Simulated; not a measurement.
# Pd4As4S4, a composed functional: a self-consistent calculation at fixed positions

Program: an electronic-structure code (development build), plane waves with its own PAW datasets. The cell is strained, with displaced atoms. It was generated, and needn't be a real material.

## Input

Lengths are in Å, energies in eV and positions fractional. Keys for the starting density, mixing and convergence are left out.

```yaml
crystal:
  lattice:
    - [6.17801, -0.124548, -0.076803]
    - [-0.124548, 5.761712, 0.019326]
    - [-0.076803, 0.019326, 6.024781]
  atoms:
    - { symbol: Pd, position: [0.025318, 0.957615, 0.971018] }
    - { symbol: Pd, position: [0.483263, 0.985141, 0.511019] }
    - { symbol: Pd, position: [0.496366, 0.479256, 0.985428] }
    - { symbol: Pd, position: [0.012727, 0.511139, 0.473953] }
    - { symbol: As, position: [0.615359, 0.6343, 0.617618] }
    - { symbol: As, position: [0.857183, 0.338886, 0.094099] }
    - { symbol: As, position: [0.128028, 0.875006, 0.362981] }
    - { symbol: As, position: [0.41373, 0.090477, 0.882139] }
    - { symbol: S, position: [0.394151, 0.401438, 0.389841] }
    - { symbol: S, position: [0.093919, 0.599305, 0.895152] }
    - { symbol: S, position: [0.915787, 0.105778, 0.627145] }
    - { symbol: S, position: [0.58347, 0.90446, 0.128969] }
kpoints:
  mp_grid: { grid: [3, 3, 3], shift: [0.0, 0.5, 0.5] }
magnetization:
  spin_polarized: false
scf:
  occupations: { method: gaussian, width: 0.0111 }
  lower_state_search: "off"
hamiltonian:
  pseudopotentials: { kind: paw }
  xc:
    exchange: { pbe: { weight: 1.0, kappa: 1.034, mu: 0.2675 } }
    correlation: pbesol
basis:
  ecutwfc: 420
```

## Result

- Free energy: -51309.3937 eV per cell, -4275.7828 eV per atom (its zero depends on the PAW datasets)
- Energy extrapolated to zero smearing: -51309.3931 eV per cell
- Valence electrons: 156
- k-points at the start of the run: 14
- Spin: not polarised

Electrons near each atom are the smooth valence density's integral over a sphere (radii in Å: Pd 1.40, As 1.40, S 1.32). The spheres may overlap, only waves up to 11 Å⁻¹ are summed, and the values aren't ionic charges.

| Atom | Electrons |
|---|---|
| Pd 1 | 17.66 |
| Pd 2 | 17.62 |
| Pd 3 | 17.45 |
| Pd 4 | 17.41 |
| As 5 | 14.19 |
| As 6 | 14.00 |
| As 7 | 14.22 |
| As 8 | 14.46 |
| S 9 | 5.38 |
| S 10 | 5.50 |
| S 11 | 5.35 |
| S 12 | 5.53 |

Long-wave Fourier components of the smooth valence density, as its integral over the cell times exp(-iG·r), in electrons:

| h k l | d, Å | Re | Im |
|---|---|---|---|
| 1 0 0 | 6.172 | -3.77 | -3.93 |
| 0 0 1 | 6.023 | 2.32 | 3.14 |
| 0 1 0 | 5.758 | 4.10 | 5.34 |
| 1 0 -1 | 4.366 | 2.19 | 19.8 |
| 1 -1 0 | 4.301 | -7.17 | -20.2 |
| 1 0 1 | 4.258 | -2.49 | -13.4 |
| 0 1 1 | 4.174 | 1.01 | -15.9 |
| 0 1 -1 | 4.150 | 2.71 | -21.9 |
| 1 1 0 | 4.126 | 3.85 | -13.4 |
| 1 -1 -1 | 3.537 | 23.5 | -19.7 |
| 1 -1 1 | 3.465 | 22.0 | 5.65 |
| 1 1 -1 | 3.424 | 30.4 | 13.5 |
| 1 1 1 | 3.384 | 33.4 | -5.64 |
| 2 0 0 | 3.086 | 54.2 | -3.81 |

This state isn't known to be the ground state.
